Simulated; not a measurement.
# I2N2Ca4Br, r2SCAN: a self-consistent calculation at fixed positions

Program: an electronic-structure code (development build), plane waves with its own PAW datasets. The cell is a crystal's, with a point defect. It was generated, and needn't be a real material.

## Input

Lengths are in Å, energies in eV and positions fractional. Keys for the starting density, mixing and convergence are left out.

```yaml
crystal:
  lattice:
    - [1.983257, 3.47438, -0.016327]
    - [-2.018031, 3.494458, -0.057514]
    - [0.235637, -0.243909, 23.752229]
  atoms:
    - { symbol: I, position: [0.275289, 0.380367, 0.765292] }
    - { symbol: I, position: [0.634737, 0.70883, 0.251129] }
    - { symbol: "N", position: [0.942012, 0.047612, 0.003543] }
    - { symbol: "N", position: [0.930102, 0.025192, 0.503061] }
    - { symbol: Ca, position: [0.270661, 0.39171, 0.074179] }
    - { symbol: Ca, position: [0.737413, 0.613409, 0.590751] }
    - { symbol: Ca, position: [0.247587, 0.380515, 0.418845] }
    - { symbol: Ca, position: [0.726661, 0.577297, 0.911711] }
    - { symbol: Br, position: [0.870046, 0.113627, 0.816614] }
kpoints:
  mp_grid: { grid: [5, 5, 1], shift: [0.5, 0.5, 0.5] }
magnetization:
  spin_polarized: false
scf:
  occupations: { method: fermi_dirac, width: 0.1079 }
  lower_state_search: "off"
hamiltonian:
  pseudopotentials: { kind: paw }
  xc: r2scan
basis:
  ecutwfc: 500
```

## Result

- Free energy: -25900.2357 eV per cell, -2877.8040 eV per atom (its zero depends on the PAW datasets)
- Energy extrapolated to zero smearing: -25900.0698 eV per cell
- Valence electrons: 91
- k-points at the start of the run: 13
- Spin: not polarised

Electrons near each atom are the smooth valence density's integral over a sphere (radii in Å: I 1.40, N 1.02, Ca 1.40, Br 1.40). The spheres may overlap, only waves up to 11 Å⁻¹ are summed, and the values aren't ionic charges.

| Atom | Electrons |
|---|---|
| I 1 | 15.29 |
| I 2 | 14.99 |
| N 3 | 4.37 |
| N 4 | 4.33 |
| Ca 5 | 8.24 |
| Ca 6 | 8.21 |
| Ca 7 | 8.20 |
| Ca 8 | 8.29 |
| Br 9 | 6.42 |

Long-wave Fourier components of the smooth valence density, as its integral over the cell times exp(-iG·r), in electrons:

| h k l | d, Å | Re | Im |
|---|---|---|---|
| 0 0 1 | 23.745 | 4.59 | 7.46 |
| 0 0 2 | 11.872 | -8.28 | 8.20 |
| 0 0 3 | 7.915 | -8.39 | -1.04 |
| 0 0 4 | 5.936 | 21.8 | -12.5 |
| 0 0 5 | 4.749 | 11.1 | -9.11 |
| 0 0 6 | 3.957 | -36.8 | 7.20 |
| 0 1 0 | 3.484 | -20.4 | -2.06 |
| 1 1 0 | 3.484 | -14.6 | 0.50 |
| 0 1 -1 | 3.461 | -14.1 | 0.88 |
| 1 1 -1 | 3.457 | 12.0 | -3.38 |
| 1 0 0 | 3.455 | -1.80 | 2.96 |
| 1 1 1 | 3.437 | -5.50 | 3.93 |
| 0 1 1 | 3.433 | 12.3 | -6.96 |
| 1 0 1 | 3.422 | 4.80 | 7.04 |

This state isn't known to be the ground state.
